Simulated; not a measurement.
# Li2La2W2O8, a composed functional: a self-consistent calculation at fixed positions

Program: an electronic-structure code (development build), plane waves with its own PAW datasets. The cell is a known structure type with other elements put in, at an estimated volume. It was generated, and needn't be a real material.

## Input

Lengths are in Å, energies in eV and positions fractional. Keys for the starting density, mixing and convergence are left out.

```yaml
crystal:
  lattice:
    - [3.78924296, 0.0, 0.0]
    - [0.0, 3.78924296, 0.0]
    - [0.0, 0.0, 12.13877723]
  atoms:
    - { symbol: Li, position: [0.0, 0.0, 0.0] }
    - { symbol: Li, position: [0.5, 0.5, 0.0] }
    - { symbol: La, position: [0.0, 0.5, 0.3802] }
    - { symbol: La, position: [0.5, 0.0, 0.6198] }
    - { symbol: W, position: [0.0, 0.5, 0.795] }
    - { symbol: W, position: [0.5, 0.0, 0.205] }
    - { symbol: O, position: [0.0, 0.0, 0.757] }
    - { symbol: O, position: [0.5, 0.5, 0.757] }
    - { symbol: O, position: [0.5, 0.5, 0.243] }
    - { symbol: O, position: [0.0, 0.0, 0.243] }
    - { symbol: O, position: [0.0, 0.5, 0.582] }
    - { symbol: O, position: [0.5, 0.0, 0.418] }
    - { symbol: O, position: [0.0, 0.5, 0.941] }
    - { symbol: O, position: [0.5, 0.0, 0.059] }
kpoints:
  mp_grid: { grid: [5, 5, 2], shift: [0.5, 0.5, 0.5] }
magnetization:
  spin_polarized: false
scf:
  occupations: { method: fermi_dirac, width: 0.0887 }
  lower_state_search: "off"
hamiltonian:
  pseudopotentials: { kind: paw }
  xc: { exchange: slater, correlation: lyp }
basis:
  ecutwfc: 420
```

## Result

- Free energy: -36870.6359 eV per cell, -2633.6169 eV per atom (its zero depends on the PAW datasets)
- Energy extrapolated to zero smearing: -36870.5255 eV per cell
- Valence electrons: 104
- k-points at the start of the run: 6
- Spin: not polarised

Electrons near each atom are the smooth valence density's integral over a sphere (radii in Å: Li 1.40, La 1.40, W 1.40, O 0.95). The spheres may overlap, only waves up to 11 Å⁻¹ are summed, and the values aren't ionic charges.

| Atom | Electrons |
|---|---|
| Li 1 | 3.39 |
| Li 2 | 3.39 |
| La 3 | 8.25 |
| La 4 | 8.25 |
| W 5 | 13.64 |
| W 6 | 13.64 |
| O 7 | 5.81 |
| O 8 | 5.81 |
| O 9 | 5.81 |
| O 10 | 5.81 |
| O 11 | 5.55 |
| O 12 | 5.55 |
| O 13 | 5.80 |
| O 14 | 5.80 |

Long-wave Fourier components of the smooth valence density, as its integral over the cell times exp(-iG·r), in electrons:

| h k l | d, Å | Re | Im |
|---|---|---|---|
| 0 0 1 | 12.139 | -0.05 | 0.00 |
| 0 0 2 | 6.069 | -21.7 | 0.00 |
| 0 0 3 | 4.046 | -0.53 | 0.00 |
| 0 1 1 | 3.617 | 0.00 | -17.8 |
| 0 1 -1 | 3.617 | 0.00 | 17.8 |
| 1 0 1 | 3.617 | 0.00 | 17.8 |
| 1 0 -1 | 3.617 | 0.00 | -17.8 |
| 0 1 2 | 3.214 | 0.00 | -15.6 |
| 0 1 -2 | 3.214 | 0.00 | 15.6 |
| 1 0 2 | 3.214 | 0.00 | 15.6 |
| 1 0 -2 | 3.214 | 0.00 | -15.6 |
| 0 0 4 | 3.035 | 16.2 | 0.00 |
| 0 1 3 | 2.766 | 0.00 | -2.00 |
| 0 1 -3 | 2.766 | 0.00 | 2.00 |

This state isn't known to be the ground state.
